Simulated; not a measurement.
# Ho3Br3Au3, PBE: a self-consistent calculation at fixed positions

Program: an electronic-structure code (development build), plane waves with its own PAW datasets. The cell is a known structure type with other elements put in, then strained and with its atoms displaced. It was generated, and needn't be a real material.

## Input

Lengths are in Å, energies in eV and positions fractional. Keys for the starting density, mixing and convergence are left out.

```yaml
crystal:
  lattice:
    - [3.76114, 6.53718, -0.008099]
    - [-4.070019, 6.715511, 0.018027]
    - [-0.013183, 0.002893, 4.108511]
  atoms:
    - { symbol: Ho, position: [0.573507, 0.432824, 0.476773] }
    - { symbol: Ho, position: [0.407789, 0.005137, 0.477524] }
    - { symbol: Ho, position: [0.990192, 0.605105, 0.495697] }
    - { symbol: Br, position: [0.25455, 0.759743, 0.99443] }
    - { symbol: Br, position: [0.750173, 0.006442, 0.990821] }
    - { symbol: Br, position: [0.990216, 0.24928, 0.010301] }
    - { symbol: Au, position: [0.325599, 0.338401, 0.949485] }
    - { symbol: Au, position: [0.667805, 0.656704, 0.976348] }
    - { symbol: Au, position: [0.993961, 0.998188, 0.507772] }
kpoints:
  mp_grid: { grid: [3, 3, 5], shift: [0.0, 0.0, 0.5] }
magnetization:
  spin_polarized: false
scf:
  occupations: { method: fermi_dirac }
  lower_state_search: "off"
hamiltonian:
  pseudopotentials: { kind: paw }
  xc: pbe
basis:
  ecutwfc: 420
```

## Result

- Free energy: -81753.9275 eV per cell, -9083.7697 eV per atom (its zero depends on the PAW datasets)
- Energy extrapolated to zero smearing: -81752.8538 eV per cell
- Valence electrons: 141
- k-points at the start of the run: 23
- Spin: not polarised

Electrons near each atom are the smooth valence density's integral over a sphere (radii in Å: Ho 1.40, Br 1.40, Au 1.40). The spheres may overlap, only waves up to 11 Å⁻¹ are summed, and the values aren't ionic charges.

| Atom | Electrons |
|---|---|
| Ho 1 | 18.91 |
| Ho 2 | 18.88 |
| Ho 3 | 18.90 |
| Br 4 | 6.13 |
| Br 5 | 6.14 |
| Br 6 | 6.11 |
| Au 7 | 17.91 |
| Au 8 | 17.94 |
| Au 9 | 17.92 |

Long-wave Fourier components of the smooth valence density, as its integral over the cell times exp(-iG·r), in electrons:

| h k l | d, Å | Re | Im |
|---|---|---|---|
| 0 1 0 | 6.877 | -8.45 | 2.91 |
| 1 1 0 | 6.621 | -5.84 | -0.20 |
| 1 0 0 | 6.605 | -7.32 | -0.08 |
| 0 0 1 | 4.108 | -21.4 | 2.49 |
| 1 2 0 | 3.923 | 15.9 | -18.5 |
| 1 -1 0 | 3.912 | 23.4 | -23.1 |
| 2 1 0 | 3.771 | 17.6 | 24.4 |
| 0 1 1 | 3.537 | -12.0 | -5.00 |
| 0 1 -1 | 3.517 | -13.6 | -0.51 |
| 1 0 -1 | 3.496 | -12.9 | -0.28 |
| 1 1 1 | 3.493 | -14.6 | -4.29 |
| 1 1 -1 | 3.489 | -8.11 | 0.33 |
| 1 0 1 | 3.481 | -9.41 | 1.38 |
| 0 2 0 | 3.438 | 26.9 | -4.14 |

This state isn't known to be the ground state.
